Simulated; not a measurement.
# Cu2O6V2F2, PBE +U: a self-consistent calculation at fixed positions

Program: an electronic-structure code (development build), plane waves with its own PAW datasets. The cell is a known structure type with other elements put in, then strained and with its atoms displaced. It was generated, and needn't be a real material.

## Input

Lengths are in Å, energies in eV and positions fractional. Keys for the starting density, mixing and convergence are left out.

```yaml
crystal:
  lattice:
    - [3.696764, 5.432379, 0.149833]
    - [-3.687132, 5.403491, 0.057908]
    - [0.367796, 0.485356, 3.807197]
  atoms:
    - { symbol: Cu, position: [0.653884, 0.803597, 0.301961], spin: 1.0 }
    - { symbol: Cu, position: [0.361686, 0.178758, 0.721021], spin: 1.0 }
    - { symbol: O, position: [0.30588, 0.498523, 0.722318] }
    - { symbol: O, position: [0.698001, 0.507066, 0.282199] }
    - { symbol: O, position: [0.40003, 0.894138, 0.690174] }
    - { symbol: O, position: [0.599813, 0.109826, 0.312581] }
    - { symbol: V, position: [0.150075, 0.780735, 0.756488], spin: 2.0 }
    - { symbol: V, position: [0.830525, 0.219632, 0.257264], spin: -2.0 }
    - { symbol: O, position: [0.069364, 0.859641, 0.251417] }
    - { symbol: O, position: [0.914783, 0.143288, 0.739038] }
    - { symbol: F, position: [0.848356, 0.769952, 0.816266] }
    - { symbol: F, position: [0.150451, 0.246036, 0.194892] }
kpoints:
  mp_grid: { grid: [3, 3, 5], shift: [0.5, 0.5, 0.0] }
magnetization:
  spin_polarized: true
scf:
  occupations: { method: fermi_dirac }
hamiltonian:
  pseudopotentials: { kind: paw }
  xc: pbe
  hubbard:
    projectors: all-electron-ortho-atomic
    sites: [{ species: V, l: d, u: 3.51, j: 0.52 }]
basis:
  ecutwfc: 420
```

## Result

- Free energy: -24089.6602 eV per cell, -2007.4717 eV per atom (its zero depends on the PAW datasets)
- Energy extrapolated to zero smearing: -24089.6426 eV per cell
- Valence electrons: 114
- k-points at the start of the run: 23
- Spin: collinear
- Total spin moment of the cell: about 0.0 μB

Electrons near each atom are the smooth valence density's integral over a sphere (radii in Å: Cu 1.40, O 0.95, V 1.40, F 0.96). The spheres may overlap, only waves up to 11 Å⁻¹ are summed, and the values aren't ionic charges. The spin moments are the program's own, from other spheres that don't overlap.

| Atom | Electrons | Spin moment, μB |
|---|---|---|
| Cu 1 | 18.93 | -0.54 |
| Cu 2 | 18.96 | 0.51 |
| O 3 | 5.59 | 0.06 |
| O 4 | 5.62 | -0.08 |
| O 5 | 5.64 | 0.01 |
| O 6 | 5.65 | -0.01 |
| V 7 | 12.86 | -0.04 |
| V 8 | 12.87 | 0.08 |
| O 9 | 5.60 | -0.01 |
| O 10 | 5.59 | 0.01 |
| F 11 | 6.70 | -0.04 |
| F 12 | 6.66 | 0.05 |

Long-wave Fourier components of the smooth valence density, as its integral over the cell times exp(-iG·r), in electrons:

| h k l | d, Å | Re | Im |
|---|---|---|---|
| 0 1 0 | 6.088 | 23.1 | 0.68 |
| 1 0 0 | 6.027 | -4.39 | 2.30 |
| 1 1 0 | 5.362 | -12.4 | 1.75 |
| 0 0 1 | 3.792 | -9.44 | 0.43 |
| 1 -1 0 | 3.670 | 7.90 | -1.86 |
| 1 0 1 | 3.490 | 49.4 | -3.65 |
| 1 1 1 | 3.333 | -13.1 | 1.21 |
| 0 1 -1 | 3.230 | -5.01 | -2.92 |
| 1 2 0 | 3.227 | -11.2 | 0.47 |
| 0 1 1 | 3.208 | -2.21 | 1.49 |
| 2 1 0 | 3.200 | 39.1 | 1.72 |
| 0 2 0 | 3.044 | -37.2 | -1.48 |
| 2 0 0 | 3.014 | -17.0 | 0.53 |
| 1 0 -1 | 2.988 | -26.5 | -1.41 |

This state isn't known to be the ground state.
